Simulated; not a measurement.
# I6S2Sb, PBE: a self-consistent calculation at fixed positions

Program: an electronic-structure code (development build), plane waves with its own PAW datasets. The cell is a known structure type with other elements put in, then strained and with its atoms displaced. It was generated, and needn't be a real material.

## Input

Lengths are in Å, energies in eV and positions fractional. Keys for the starting density, mixing and convergence are left out.

```yaml
crystal:
  lattice:
    - [4.974124, -0.00778, 0.034272]
    - [-0.614886, 7.821892, 0.089219]
    - [-1.262964, -2.299893, 8.966107]
  atoms:
    - { symbol: I, position: [0.343183, 0.010946, 0.275234] }
    - { symbol: I, position: [0.531101, 0.977881, 0.705381] }
    - { symbol: I, position: [0.280337, 0.320025, 0.055367] }
    - { symbol: I, position: [0.781271, 0.685991, 0.938636] }
    - { symbol: S, position: [0.245003, 0.281952, 0.258888] }
    - { symbol: S, position: [0.828223, 0.776417, 0.744821] }
    - { symbol: Sb, position: [0.481039, 0.488953, 0.484094] }
    - { symbol: I, position: [0.182981, 0.36719, 0.660588] }
    - { symbol: I, position: [0.859941, 0.656138, 0.361372] }
kpoints:
  mp_grid: { grid: [4, 3, 2], shift: [0.0, 0.5, 0.0] }
magnetization:
  spin_polarized: false
scf:
  occupations: { method: fermi_dirac }
  lower_state_search: "off"
hamiltonian:
  pseudopotentials: { kind: paw }
  xc: pbe
basis:
  ecutwfc: 420
```

## Result

- Free energy: -53361.0986 eV per cell, -5929.0110 eV per atom (its zero depends on the PAW datasets)
- Energy extrapolated to zero smearing: -53361.0639 eV per cell
- Valence electrons: 129
- k-points at the start of the run: 14
- Spin: not polarised

Electrons near each atom are the smooth valence density's integral over a sphere (radii in Å: I 1.40, S 1.32, Sb 1.40). The spheres may overlap, only waves up to 11 Å⁻¹ are summed, and the values aren't ionic charges.

| Atom | Electrons |
|---|---|
| I 1 | 15.18 |
| I 2 | 15.12 |
| I 3 | 15.43 |
| I 4 | 15.30 |
| S 5 | 6.00 |
| S 6 | 5.64 |
| Sb 7 | 13.12 |
| I 8 | 15.14 |
| I 9 | 15.12 |

Long-wave Fourier components of the smooth valence density, as its integral over the cell times exp(-iG·r), in electrons:

| h k l | d, Å | Re | Im |
|---|---|---|---|
| 0 0 1 | 9.002 | -10.4 | 0.09 |
| 0 1 0 | 7.599 | -14.5 | 1.89 |
| 0 1 -1 | 6.632 | 9.60 | -1.89 |
| 0 1 1 | 5.228 | 2.42 | -1.04 |
| 1 0 0 | 4.902 | -16.0 | -12.4 |
| 1 0 -1 | 4.606 | 20.1 | 4.58 |
| 0 0 2 | 4.501 | -8.91 | 1.43 |
| 0 1 -2 | 4.351 | -3.76 | 4.82 |
| 1 -1 0 | 4.348 | 32.1 | -11.5 |
| 1 0 1 | 4.056 | -4.12 | -0.32 |
| 1 1 -1 | 3.966 | -1.26 | 7.21 |
| 1 1 0 | 3.924 | -61.0 | 5.54 |
| 1 -1 1 | 3.918 | -18.3 | -7.03 |
| 1 -1 -1 | 3.912 | 35.9 | 3.13 |

This state isn't known to be the ground state.
